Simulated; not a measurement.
# Tl2Br2C4Si2N2, a composed functional: a self-consistent calculation at fixed positions

Program: an electronic-structure code (development build), plane waves with its own PAW datasets. The cell is a stack of two films. It was generated, and needn't be a real material.

## Input

Lengths are in Å, energies in eV and positions fractional. Keys for the starting density, mixing and convergence are left out.

```yaml
crystal:
  lattice:
    - [3.77432, 0.107793, 0.02322]
    - [-0.107781, -4.149878, -0.034289]
    - [0.073608, 0.108705, 12.817567]
  atoms:
    - { symbol: Tl, position: [0.21957, 0.616889, 0.080963] }
    - { symbol: Tl, position: [0.227232, 0.641416, 0.409235] }
    - { symbol: Br, position: [0.711165, 0.126499, 0.243137] }
    - { symbol: Br, position: [0.742476, 0.150071, 0.574498] }
    - { symbol: C, position: [0.832409, 0.392209, 0.946639] }
    - { symbol: C, position: [0.868205, 0.90326, 0.792801] }
    - { symbol: Si, position: [0.364691, 0.361268, 0.801111] }
    - { symbol: Si, position: [0.373022, 0.872553, 0.944927] }
    - { symbol: "N", position: [0.645599, 0.142499, 0.872234] }
    - { symbol: "N", position: [0.103538, 0.614437, 0.875672] }
    - { symbol: C, position: [0.099702, 0.135842, 0.716208] }
    - { symbol: C, position: [0.637988, 0.633938, 0.718579] }
kpoints:
  mp_grid: { grid: [5, 4, 2], shift: [0.5, 0.5, 0.0] }
magnetization:
  spin_polarized: false
scf:
  occupations: { method: methfessel_paxton, width: 0.0154 }
  lower_state_search: "off"
hamiltonian:
  pseudopotentials: { kind: paw }
  xc: { exchange: { b88: 0.87, pbe: 0.13 }, correlation: pbe }
basis:
  ecutwfc: 420
```

## Result

- Free energy: -31587.4482 eV per cell, -2632.2873 eV per atom (its zero depends on the PAW datasets)
- Energy extrapolated to zero smearing: -31587.4482 eV per cell
- Valence electrons: 74
- k-points at the start of the run: 20
- Spin: not polarised

Electrons near each atom are the smooth valence density's integral over a sphere (radii in Å: Tl 1.40, Br 1.40, C 1.06, Si 1.40, N 1.02). The spheres may overlap, only waves up to 11 Å⁻¹ are summed, and the values aren't ionic charges.

| Atom | Electrons |
|---|---|
| Tl 1 | 11.51 |
| Tl 2 | 11.11 |
| Br 3 | 6.00 |
| Br 4 | 5.96 |
| C 5 | 3.85 |
| C 6 | 3.91 |
| Si 7 | 5.61 |
| Si 8 | 5.00 |
| N 9 | 5.38 |
| N 10 | 5.27 |
| C 11 | 3.86 |
| C 12 | 3.66 |

Long-wave Fourier components of the smooth valence density, as its integral over the cell times exp(-iG·r), in electrons:

| h k l | d, Å | Re | Im |
|---|---|---|---|
| 0 0 1 | 12.816 | 9.32 | 7.85 |
| 0 0 2 | 6.408 | 1.01 | 9.14 |
| 0 0 3 | 4.272 | -2.89 | -7.65 |
| 0 1 0 | 4.145 | -7.18 | 5.58 |
| 0 1 -1 | 3.962 | -9.43 | -3.05 |
| 0 1 1 | 3.925 | 1.00 | 6.05 |
| 1 0 0 | 3.770 | 3.66 | -5.78 |
| 1 0 1 | 3.628 | -7.04 | -0.79 |
| 1 0 -1 | 3.606 | 9.52 | -2.87 |
| 0 1 -2 | 3.506 | -5.41 | 7.72 |
| 0 1 2 | 3.455 | -11.3 | 3.46 |
| 1 0 2 | 3.265 | 3.13 | -7.53 |
| 1 0 -2 | 3.234 | -0.48 | -9.38 |
| 0 0 4 | 3.204 | -6.80 | 0.14 |

This state isn't known to be the ground state.
